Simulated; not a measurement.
# Ba3B2H2, LDA: a self-consistent calculation at fixed positions

Program: an electronic-structure code (development build), plane waves with its own PAW datasets. The cell is a known structure type with other elements put in, at an estimated volume. It was generated, and needn't be a real material.

## Input

Lengths are in Å, energies in eV and positions fractional. Keys for the starting density, mixing and convergence are left out.

```yaml
crystal:
  lattice:
    - [0.0, 0.0, 4.737866]
    - [3.920092, 0.0, 0.0]
    - [1.960046, 9.124192, -2.368933]
  atoms:
    - { symbol: Ba, position: [0.0, 0.5, 0.0] }
    - { symbol: B, position: [0.3665, 0.6335, 0.733] }
    - { symbol: B, position: [0.6335, 0.3665, 0.267] }
    - { symbol: H, position: [0.4357, 0.0643, 0.8714] }
    - { symbol: H, position: [0.5643, 0.9357, 0.1286] }
    - { symbol: Ba, position: [0.185, 0.815, 0.37] }
    - { symbol: Ba, position: [0.815, 0.185, 0.63] }
kpoints:
  mp_grid: { grid: [4, 5, 2], shift: [0.5, 0.5, 0.5] }
magnetization:
  spin_polarized: false
scf:
  occupations: { method: fermi_dirac }
  lower_state_search: "off"
hamiltonian:
  pseudopotentials: { kind: paw }
  xc: lda
basis:
  ecutwfc: 420
```

## Result

- Free energy: -17664.1582 eV per cell, -2523.4512 eV per atom (its zero depends on the PAW datasets)
- Energy extrapolated to zero smearing: -17664.0501 eV per cell
- Valence electrons: 38
- k-points at the start of the run: 20
- Spin: not polarised

Electrons near each atom are the smooth valence density's integral over a sphere (radii in Å: Ba 1.40, B 1.15, H 0.66). The spheres may overlap, only waves up to 11 Å⁻¹ are summed, and the values aren't ionic charges.

| Atom | Electrons |
|---|---|
| Ba 1 | 7.34 |
| B 2 | 2.15 |
| B 3 | 2.15 |
| H 4 | 0.48 |
| H 5 | 0.48 |
| Ba 6 | 7.40 |
| Ba 7 | 7.40 |

Long-wave Fourier components of the smooth valence density, as its integral over the cell times exp(-iG·r), in electrons:

| h k l | d, Å | Re | Im |
|---|---|---|---|
| 0 0 1 | 9.124 | -2.51 | 0.00 |
| 1 0 0 | 4.586 | 6.17 | 0.00 |
| 1 0 -1 | 4.586 | 6.17 | 0.00 |
| 0 0 2 | 4.562 | 0.68 | 0.00 |
| 0 1 0 | 3.833 | -2.21 | 0.00 |
| 0 1 1 | 3.833 | -2.21 | 0.00 |
| 1 0 1 | 3.738 | -1.96 | 0.00 |
| 1 0 -2 | 3.738 | -1.96 | 0.00 |
| 0 1 2 | 3.295 | -8.38 | 0.00 |
| 0 1 -1 | 3.295 | -8.38 | 0.00 |
| 0 0 3 | 3.041 | 8.88 | 0.00 |
| 1 1 0 | 3.020 | 4.67 | 0.00 |
| 1 -1 -1 | 3.020 | 4.67 | 0.00 |
| 1 0 2 | 2.891 | 10.4 | 0.00 |

This state isn't known to be the ground state.
